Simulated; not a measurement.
# Pt6Sn2, a composed functional: a self-consistent calculation at fixed positions

Program: an electronic-structure code (development build), plane waves with its own PAW datasets. The cell is a known structure type with other elements put in, at an estimated volume. It was generated, and needn't be a real material.

## Input

Lengths are in Å, energies in eV and positions fractional. Keys for the starting density, mixing and convergence are left out.

```yaml
crystal:
  lattice:
    - [5.713955, 0.0, 0.0]
    - [0.0, 4.576717, 0.0]
    - [0.0, 0.0, 4.963616]
  atoms:
    - { symbol: Pt, position: [0.0, 0.25, 0.6631] }
    - { symbol: Pt, position: [0.5, 0.25, 0.6631] }
    - { symbol: Pt, position: [0.5, 0.75, 0.3369] }
    - { symbol: Pt, position: [0.0, 0.75, 0.3369] }
    - { symbol: Pt, position: [0.25, 0.75, 0.8277] }
    - { symbol: Pt, position: [0.75, 0.25, 0.1723] }
    - { symbol: Sn, position: [0.25, 0.25, 0.1687] }
    - { symbol: Sn, position: [0.75, 0.75, 0.8313] }
kpoints:
  mp_grid: { grid: [2, 2, 2], shift: [0, 0, 0] }
magnetization:
  spin_polarized: false
scf:
  occupations: { method: gaussian, width: 0.085 }
hamiltonian:
  pseudopotentials: { kind: paw }
  xc: { preset: r2scan0, exx: 0.301 }
basis:
  ecutwfc: 500
```

## Result

The hybrid ran on the mesh above. Its free energy and density were then corrected to a 3×4×4 mesh, by adding the change that an r2SCAN run showed between the two meshes.

- Free energy: -87275.5253 eV per cell, -10909.4407 eV per atom (its zero depends on the PAW datasets)
- Valence electrons: 136
- k-points at the start of the run: 8
- Spin: not polarised

Electrons near each atom are the smooth valence density's integral over a sphere (radii in Å: Pt 1.40, Sn 1.40). The spheres may overlap, only waves up to 11 Å⁻¹ are summed, and the values aren't ionic charges.

| Atom | Electrons |
|---|---|
| Pt 1 | 17.13 |
| Pt 2 | 17.13 |
| Pt 3 | 17.13 |
| Pt 4 | 17.13 |
| Pt 5 | 17.13 |
| Pt 6 | 17.13 |
| Sn 7 | 12.27 |
| Sn 8 | 12.27 |

Long-wave Fourier components of the smooth valence density, as its integral over the cell times exp(-iG·r), in electrons:

| h k l | d, Å | Re | Im |
|---|---|---|---|
| 0 0 1 | 4.964 | -6.08 | 0.00 |
| 1 0 1 | 3.747 | 6.20 | 0.00 |
| 1 0 -1 | 3.747 | -6.20 | 0.00 |
| 1 1 0 | 3.572 | 6.63 | 0.00 |
| 1 -1 0 | 3.572 | -6.63 | 0.00 |
| 0 1 1 | 3.365 | 4.37 | 0.00 |
| 0 1 -1 | 3.365 | -4.37 | 0.00 |
| 1 1 1 | 2.899 | 2.27 | 0.00 |
| 1 1 -1 | 2.899 | 2.27 | 0.00 |
| 1 -1 1 | 2.899 | -2.27 | 0.00 |
| 1 -1 -1 | 2.899 | -2.27 | 0.00 |
| 2 0 0 | 2.857 | 5.31 | 0.00 |
| 0 0 2 | 2.482 | -33.3 | 0.00 |
| 2 0 1 | 2.476 | -33.2 | 0.00 |

This state isn't known to be the ground state.
